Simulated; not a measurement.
# Tb2Te2, PBE +U: a self-consistent calculation at fixed positions

Program: an electronic-structure code (development build), plane waves with its own PAW datasets. The cell is strained, with displaced atoms. It was generated, and needn't be a real material.

## Input

Lengths are in Å, energies in eV and positions fractional. Keys for the starting density, mixing and convergence are left out.

```yaml
crystal:
  lattice:
    - [-3.010826, 0.001106, 3.008761]
    - [3.008929, -0.002084, 3.006864]
    - [-0.00319, 6.023008, -0.000978]
  atoms:
    - { symbol: Tb, position: [0.000276, 0.004525, 0.003874], spin: 6.0 }
    - { symbol: Tb, position: [0.445919, 0.498359, 0.466893], spin: 6.0 }
    - { symbol: Te, position: [0.984302, 0.002952, 0.516817], spin: 0.0 }
    - { symbol: Te, position: [0.58445, 0.542885, 0.039011], spin: 0.0 }
kpoints:
  mp_grid: { grid: [4, 4, 3], shift: [0.0, 0.5, 0.5] }
magnetization:
  spin_polarized: true
scf:
  occupations: { method: fermi_dirac, width: 0.0135 }
hamiltonian:
  pseudopotentials: { kind: paw }
  xc: pbe
  hubbard:
    projectors: all-electron-ortho-atomic
    sites: [{ species: Tb, l: f, u_eff: 6.02 }]
basis:
  ecutwfc: 420
```

## Result

- Free energy: -33850.2657 eV per cell, -8462.5664 eV per atom (its zero depends on the PAW datasets)
- Energy extrapolated to zero smearing: -33850.2646 eV per cell
- Valence electrons: 70
- k-points at the start of the run: 24
- Spin: collinear
- Total spin moment of the cell: about 12.7 μB

Electrons near each atom are the smooth valence density's integral over a sphere (radii in Å: Tb 1.40, Te 1.40). The spheres may overlap, only waves up to 11 Å⁻¹ are summed, and the values aren't ionic charges. The spin moments are the program's own, from other spheres that don't overlap.

| Atom | Electrons | Spin moment, μB |
|---|---|---|
| Tb 1 | 16.88 | 6.09 |
| Tb 2 | 16.88 | 6.09 |
| Te 3 | 14.36 | -0.03 |
| Te 4 | 14.46 | -0.02 |

Long-wave Fourier components of the smooth valence density, as its integral over the cell times exp(-iG·r), in electrons:

| h k l | d, Å | Re | Im |
|---|---|---|---|
| 0 0 1 | 6.023 | 0.03 | -5.67 |
| 1 0 0 | 4.256 | 2.41 | 2.48 |
| 0 1 0 | 4.254 | 0.42 | 2.44 |
| 1 0 1 | 3.477 | 5.47 | 13.9 |
| 0 1 -1 | 3.476 | 4.05 | -3.23 |
| 1 0 -1 | 3.475 | 4.79 | 2.83 |
| 0 1 1 | 3.473 | 5.41 | 8.67 |
| 0 0 2 | 3.011 | 39.5 | -2.31 |
| 1 -1 0 | 3.010 | 40.8 | 2.71 |
| 1 1 0 | 3.008 | 38.2 | -2.38 |
| 1 -1 1 | 2.693 | 0.43 | -9.60 |
| 1 1 -1 | 2.691 | -1.02 | -7.52 |
| 1 -1 -1 | 2.691 | 0.30 | -2.70 |
| 1 1 1 | 2.691 | -2.68 | -13.3 |

This state isn't known to be the ground state. An open f shell has many self-consistent states, and a run often ends in a higher one.
